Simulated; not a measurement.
# Te4Au2I2, PBE: a self-consistent calculation at fixed positions

Program: an electronic-structure code (development build), plane waves with its own PAW datasets. The cell is a crystal's, with a point defect. It was generated, and needn't be a real material.

## Input

Lengths are in Å, energies in eV and positions fractional. Keys for the starting density, mixing and convergence are left out.

```yaml
crystal:
  lattice:
    - [4.015065, 0.026788, 0.081159]
    - [0.083078, 12.676207, 0.063674]
    - [0.094866, 0.023999, 4.907902]
  atoms:
    - { symbol: Te, position: [0.462251, 0.082993, 0.187571] }
    - { symbol: Au, position: [0.498856, 0.423664, 0.220511] }
    - { symbol: Te, position: [0.469181, 0.905922, 0.801026] }
    - { symbol: Te, position: [0.503293, 0.596752, 0.834449] }
    - { symbol: Te, position: [0.964692, 0.996528, 0.517359] }
    - { symbol: Au, position: [0.992897, 0.498638, 0.505828] }
    - { symbol: I, position: [0.01657, 0.256843, 0.713256] }
    - { symbol: I, position: [0.013368, 0.744304, 0.285632] }
kpoints:
  mp_grid: { grid: [5, 2, 4], shift: [0.5, 0.5, 0.5] }
magnetization:
  spin_polarized: false
scf:
  occupations: { method: fermi_dirac }
  lower_state_search: "off"
hamiltonian:
  pseudopotentials: { kind: paw }
  xc: pbe
basis:
  ecutwfc: 420
```

## Result

- Free energy: -69241.5917 eV per cell, -8655.1990 eV per atom (its zero depends on the PAW datasets)
- Energy extrapolated to zero smearing: -69241.5085 eV per cell
- Valence electrons: 136
- k-points at the start of the run: 20
- Spin: not polarised

Electrons near each atom are the smooth valence density's integral over a sphere (radii in Å: Te 1.40, Au 1.40, I 1.40). The spheres may overlap, only waves up to 11 Å⁻¹ are summed, and the values aren't ionic charges.

| Atom | Electrons |
|---|---|
| Te 1 | 14.08 |
| Au 2 | 17.71 |
| Te 3 | 14.13 |
| Te 4 | 13.89 |
| Te 5 | 14.22 |
| Au 6 | 17.79 |
| I 7 | 14.98 |
| I 8 | 15.01 |

Long-wave Fourier components of the smooth valence density, as its integral over the cell times exp(-iG·r), in electrons:

| h k l | d, Å | Re | Im |
|---|---|---|---|
| 0 1 0 | 12.675 | -7.20 | 1.37 |
| 0 2 0 | 6.338 | 27.7 | 2.79 |
| 0 0 1 | 4.905 | -16.2 | -2.17 |
| 0 1 1 | 4.589 | 3.76 | 7.11 |
| 0 1 -1 | 4.560 | 2.15 | -3.03 |
| 0 3 0 | 4.225 | -1.22 | -3.00 |
| 1 0 0 | 4.013 | 1.99 | -3.93 |
| 0 2 1 | 3.897 | -13.3 | -8.46 |
| 0 2 -1 | 3.861 | -12.3 | -0.39 |
| 1 1 0 | 3.840 | -1.56 | -2.75 |
| 1 -1 0 | 3.811 | -0.39 | -1.72 |
| 1 2 0 | 3.410 | -19.2 | 2.17 |
| 1 -2 0 | 3.370 | -18.9 | 3.76 |
| 0 3 1 | 3.216 | -57.2 | 4.09 |

This state isn't known to be the ground state.
